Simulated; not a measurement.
# V2Fe2, a composed functional: a self-consistent calculation at fixed positions

Program: an electronic-structure code (development build), plane waves with its own PAW datasets. The cell is strained, with displaced atoms. It was generated, and needn't be a real material.

## Input

Lengths are in Å, energies in eV and positions fractional. Keys for the starting density, mixing and convergence are left out.

```yaml
crystal:
  lattice:
    - [2.725548, -0.023032, -2.745464]
    - [-0.019299, 2.885201, 0.003733]
    - [2.836757, -0.015566, 2.856672]
  atoms:
    - { symbol: V, position: [0.988942, 0.49153, 0.49467], spin: 2.0 }
    - { symbol: V, position: [0.488047, 0.491437, 0.004778], spin: -2.0 }
    - { symbol: Fe, position: [0.018283, 0.016924, 0.002773], spin: 4.0 }
    - { symbol: Fe, position: [0.51212, 0.003308, 0.487887], spin: -4.0 }
kpoints:
  mp_grid: { grid: [5, 6, 5], shift: [0, 0, 0] }
magnetization:
  spin_polarized: true
scf:
  occupations: { method: fermi_dirac }
hamiltonian:
  pseudopotentials: { kind: paw }
  xc:
    exchange: pbe
    correlation: pbe
    exx: { coeff: 0.181, omega: 0.248 }
basis:
  ecutwfc: 420
```

## Result

- Free energy: -14780.8262 eV per cell, -3695.2066 eV per atom (its zero depends on the PAW datasets)
- Energy extrapolated to zero smearing: -14780.7798 eV per cell
- Valence electrons: 58
- k-points at the start of the run: 76
- Spin: collinear
- Total spin moment of the cell: about 1.5 μB

Electrons near each atom are the smooth valence density's integral over a sphere (radii in Å: V 1.40, Fe 1.40). The spheres may overlap, only waves up to 11 Å⁻¹ are summed, and the values aren't ionic charges. The spin moments are the program's own, from other spheres that don't overlap.

| Atom | Electrons | Spin moment, μB |
|---|---|---|
| V 1 | 12.84 | -1.18 |
| V 2 | 12.86 | -1.16 |
| Fe 3 | 16.39 | 2.32 |
| Fe 4 | 16.38 | 2.34 |

Long-wave Fourier components of the smooth valence density, as the integral over the cell of the density times exp(-iG·r), in electrons:

| h k l | d, Å | Re | Im |
|---|---|---|---|
| 0 0 1 | 4.026 | 0.04 | -1.87 |
| 1 0 0 | 3.868 | -0.04 | -0.56 |
| 0 1 0 | 2.885 | 6.16 | -2.31 |
| 1 0 -1 | 2.799 | 6.03 | -3.89 |
| 1 0 1 | 2.779 | 6.11 | -2.64 |
| 0 1 -1 | 2.354 | 0.03 | -0.36 |
| 0 1 1 | 2.336 | -0.09 | -1.31 |
| 1 -1 0 | 2.326 | 0.02 | 0.49 |
| 1 1 0 | 2.300 | -0.19 | -1.13 |
| 1 -1 1 | 2.015 | 28.2 | 0.19 |
| 0 0 2 | 2.013 | 28.0 | 1.02 |
| 1 -1 -1 | 2.012 | 28.1 | -0.83 |
| 1 1 -1 | 2.006 | 27.6 | -1.74 |
| 1 1 1 | 1.988 | 27.4 | -0.72 |

This state isn't known to be the ground state.
